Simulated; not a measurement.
# CoW2B2, PBEsol +U: a self-consistent calculation at fixed positions

Program: an electronic-structure code (development build), plane waves with its own PAW datasets. The cell is strained, with displaced atoms. It was generated, and needn't be a real material.

## Input

Lengths are in Å, energies in eV and positions fractional. Keys for the starting density, mixing and convergence are left out.

```yaml
crystal:
  lattice:
    - [0.000308, 0.002999, 3.239673]
    - [3.606695, -2.326095, 1.618025]
    - [3.607348, 2.327584, -1.61734]
  atoms:
    - { symbol: Co, position: [0.020365, 0.989134, 0.987702], spin: 3, spin_axis: [0.89439, 0.44058, -0.07715] }
    - { symbol: W, position: [0.450131, 0.709559, 0.680863], spin: 1, spin_axis: [-0.3542, -0.10477, 0.92928] }
    - { symbol: W, position: [0.495898, 0.298831, 0.309078], spin: 1, spin_axis: [-0.03491, -0.84319, 0.53648] }
    - { symbol: B, position: [0.799287, 0.718872, 0.30439] }
    - { symbol: B, position: [0.175589, 0.295377, 0.680953] }
kpoints:
  mp_grid: { grid: [7, 5, 5], shift: [0.0, 0.5, 0.5] }
magnetization:
  noncollinear: true
  spin_orbit: false
scf:
  occupations: { method: fermi_dirac }
hamiltonian:
  pseudopotentials: { kind: paw }
  xc: pbesol
  hubbard:
    projectors: all-electron-ortho-atomic
    sites:
      - { species: Co, l: d, u_eff: 3.33 }
      - { species: W, l: d, u_eff: 1.26 }
basis:
  ecutwfc: 420
```

## Result

- Free energy: -25907.6436 eV per cell, -5181.5287 eV per atom (its zero depends on the PAW datasets)
- Energy extrapolated to zero smearing: -25907.6042 eV per cell
- Valence electrons: 51
- k-points at the start of the run: 175
- Spin: spinor wavefunctions, with every site's spin moment under 0.01 μB

Electrons near each atom are the smooth valence density's integral over a sphere (radii in Å: Co 1.39, W 1.40, B 1.15). The spheres may overlap, only waves up to 11 Å⁻¹ are summed, and the values aren't ionic charges.

| Atom | Electrons |
|---|---|
| Co 1 | 17.49 |
| W 2 | 12.66 |
| W 3 | 12.64 |
| B 4 | 3.19 |
| B 5 | 3.19 |

Eigenvalues of the Hubbard occupation matrices (spin and orbital together):

- Co 1 3d: 0.75 0.75 0.76 0.76 0.79 0.79 0.81 0.81 0.86 0.86
- W 2 5d: 0.42 0.43 0.43 0.43 0.51 0.51 0.53 0.53 0.55 0.55
- W 3 5d: 0.43 0.43 0.45 0.45 0.49 0.49 0.53 0.53 0.55 0.55

Long-wave Fourier components of the smooth valence density, as its integral over the cell times exp(-iG·r), in electrons:

| h k l | d, Å | Re | Im |
|---|---|---|---|
| 0 0 1 | 3.913 | 5.31 | 0.80 |
| 0 1 0 | 3.912 | 8.06 | 1.15 |
| 0 1 1 | 3.607 | 3.45 | 1.94 |
| 1 1 0 | 2.956 | 15.8 | 0.01 |
| 1 0 -1 | 2.955 | 13.3 | -2.16 |
| 1 0 0 | 2.662 | 0.40 | -3.59 |
| 1 1 -1 | 2.657 | -0.18 | -3.06 |
| 0 1 -1 | 2.328 | 19.7 | -0.56 |
| 1 1 1 | 2.142 | 16.6 | 1.24 |
| 1 -1 -1 | 2.141 | 17.5 | -1.49 |
| 1 0 -2 | 2.139 | 17.1 | -2.12 |
| 1 2 0 | 2.139 | 16.8 | 0.85 |
| 0 1 2 | 2.137 | 17.0 | 2.50 |
| 0 2 1 | 2.136 | 17.0 | 2.00 |

This state isn't known to be the ground state.
